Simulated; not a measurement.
# LiCs2F6Ga, PBE with spin-orbit coupling: a self-consistent calculation at fixed positions

Program: an electronic-structure code (development build), plane waves with its own PAW datasets. The cell is strained, with displaced atoms. It was generated, and needn't be a real material.

## Input

Lengths are in Å, energies in eV and positions fractional. Keys for the starting density, mixing and convergence are left out.

```yaml
crystal:
  lattice:
    - [3.089941, 5.250103, -0.014868]
    - [-2.999922, 5.19813, 0.00123]
    - [-0.013101, -0.006408, 4.879481]
  atoms:
    - { symbol: Li, position: [0.974385, 0.988265, 0.527941] }
    - { symbol: Cs, position: [0.35068, 0.323206, 0.264337] }
    - { symbol: Cs, position: [0.65415, 0.677064, 0.740986] }
    - { symbol: F, position: [0.16536, 0.106298, 0.734606] }
    - { symbol: F, position: [0.719874, 0.166662, 0.762409] }
    - { symbol: F, position: [0.155098, 0.711915, 0.745129] }
    - { symbol: F, position: [0.277572, 0.86086, 0.235724] }
    - { symbol: F, position: [0.856053, 0.859357, 0.23453] }
    - { symbol: F, position: [0.867629, 0.283297, 0.204979] }
    - { symbol: Ga, position: [0.003108, 0.971571, 0.02204] }
kpoints:
  mp_grid: { grid: [4, 4, 4], shift: [0.0, 0.0, 0.5] }
magnetization:
  noncollinear: true
  spin_orbit: true
scf:
  occupations: { method: methfessel_paxton, width: 0.0768 }
hamiltonian:
  pseudopotentials: { kind: paw_fr }
  xc: pbe
total_charge: -1
basis:
  ecutwfc: 420
```

## Result

- Free energy: -20187.7291 eV per cell, -2018.7729 eV per atom (its zero depends on the PAW datasets)
- Energy extrapolated to zero smearing: -20187.7288 eV per cell
- Valence electrons: 77
- k-points at the start of the run: 32
- Spin: spinor wavefunctions, with every site's spin moment under 0.01 μB

Electrons near each atom are the smooth valence density's integral over a sphere (radii in Å: Li 1.40, Cs 1.40, F 0.96, Ga 1.40). The spheres may overlap, only waves up to 11 Å⁻¹ are summed, and the values aren't ionic charges.

| Atom | Electrons |
|---|---|
| Li 1 | 4.57 |
| Cs 2 | 6.77 |
| Cs 3 | 6.77 |
| F 4 | 6.74 |
| F 5 | 6.76 |
| F 6 | 6.77 |
| F 7 | 6.79 |
| F 8 | 6.84 |
| F 9 | 6.76 |
| Ga 10 | 14.02 |

Long-wave Fourier components of the smooth valence density, as its integral over the cell times exp(-iG·r), in electrons:

| h k l | d, Å | Re | Im |
|---|---|---|---|
| 1 0 0 | 5.300 | 19.6 | -0.86 |
| 1 1 0 | 5.223 | 22.7 | 1.07 |
| 0 1 0 | 5.222 | 21.8 | 2.43 |
| 0 0 1 | 4.879 | 10.3 | -0.70 |
| 1 0 -1 | 3.600 | 8.42 | 3.99 |
| 1 0 1 | 3.579 | 9.54 | -0.24 |
| 0 1 1 | 3.571 | 7.50 | -0.35 |
| 1 1 -1 | 3.570 | 7.96 | -0.20 |
| 1 1 1 | 3.561 | 10.7 | 1.22 |
| 0 1 -1 | 3.559 | 8.35 | 1.77 |
| 2 1 0 | 3.046 | 8.55 | 1.29 |
| 1 -1 0 | 3.045 | 7.52 | -3.71 |
| 1 2 0 | 3.001 | 8.16 | 0.73 |
| 2 0 0 | 2.650 | -7.05 | 0.94 |

This state isn't known to be the ground state.
